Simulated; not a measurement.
# Mn4Ge2O8, a composed functional: a self-consistent calculation at fixed positions

Program: an electronic-structure code (development build), plane waves with its own PAW datasets. The cell matches entry 9000262 of the Crystallography Open Database, at 0.975 times its volume per atom. It carries a charge of -2 e.

## Input

Lengths are in Å, energies in eV and positions fractional. Keys for the starting density, mixing and convergence are left out.

```yaml
crystal:
  lattice:
    - [5.217755, 0.0, 0.0]
    - [0.0, 9.19602, 0.0]
    - [0.0, 0.0, 2.929162]
  atoms:
    - { symbol: Mn, position: [0.0622, 0.3222, 0.5] }
    - { symbol: Mn, position: [0.9378, 0.6778, 0.5] }
    - { symbol: Mn, position: [0.5622, 0.1778, 0.5] }
    - { symbol: Mn, position: [0.4378, 0.8222, 0.5] }
    - { symbol: Ge, position: [0.0, 0.0, 0.0] }
    - { symbol: Ge, position: [0.5, 0.5, 0.0] }
    - { symbol: O, position: [0.2295, 0.0433, 0.5] }
    - { symbol: O, position: [0.7705, 0.9567, 0.5] }
    - { symbol: O, position: [0.7295, 0.4567, 0.5] }
    - { symbol: O, position: [0.2705, 0.5433, 0.5] }
    - { symbol: O, position: [0.3722, 0.3141, 0.0] }
    - { symbol: O, position: [0.6278, 0.6859, 0.0] }
    - { symbol: O, position: [0.8722, 0.1859, 0.0] }
    - { symbol: O, position: [0.1278, 0.8141, 0.0] }
kpoints:
  mp_grid: { grid: [4, 2, 6], shift: [0.0, 0.0, 0.5] }
magnetization:
  spin_polarized: false
scf:
  occupations: { method: gaussian, width: 0.1532 }
  lower_state_search: "off"
hamiltonian:
  pseudopotentials: { kind: paw }
  xc: { exchange: r2scan, correlation: pbesol }
total_charge: -2
basis:
  ecutwfc: 500
```

## Result

- Free energy: -28773.0295 eV per cell, -2055.2164 eV per atom (its zero depends on the PAW datasets)
- Energy extrapolated to zero smearing: -28772.9605 eV per cell
- Valence electrons: 138
- k-points at the start of the run: 18
- Spin: not polarised

Electrons near each atom are the smooth valence density's integral over a sphere (radii in Å: Mn 1.40, Ge 1.40, O 0.95). The spheres may overlap, only waves up to 11 Å⁻¹ are summed, and the values aren't ionic charges.

| Atom | Electrons |
|---|---|
| Mn 1 | 14.57 |
| Mn 2 | 14.57 |
| Mn 3 | 14.57 |
| Mn 4 | 14.57 |
| Ge 5 | 14.63 |
| Ge 6 | 14.63 |
| O 7 | 5.84 |
| O 8 | 5.84 |
| O 9 | 5.84 |
| O 10 | 5.84 |
| O 11 | 5.85 |
| O 12 | 5.85 |
| O 13 | 5.85 |
| O 14 | 5.85 |

Long-wave Fourier components of the smooth valence density, as the integral over the cell of the density times exp(-iG·r), in electrons:

| h k l | d, Å | Re | Im |
|---|---|---|---|
| 0 2 0 | 4.598 | -4.67 | 0.00 |
| 1 1 0 | 4.538 | 10.8 | 0.00 |
| 1 -1 0 | 4.538 | 10.8 | 0.00 |
| 1 2 0 | 3.450 | 13.5 | 0.00 |
| 1 -2 0 | 3.450 | -13.5 | 0.00 |
| 0 0 1 | 2.929 | -22.5 | 0.00 |
| 1 3 0 | 2.643 | 43.4 | 0.00 |
| 1 -3 0 | 2.643 | 43.4 | 0.00 |
| 2 0 0 | 2.609 | 28.9 | 0.00 |
| 2 1 0 | 2.510 | -10.3 | 0.00 |
| 2 -1 0 | 2.510 | 10.3 | 0.00 |
| 0 2 1 | 2.470 | 15.4 | 0.00 |
| 0 2 -1 | 2.470 | 15.4 | 0.00 |
| 1 1 1 | 2.461 | 34.0 | 0.00 |

This state isn't known to be the ground state. Spin polarisation was switched off, and a magnetic state may lie much lower.
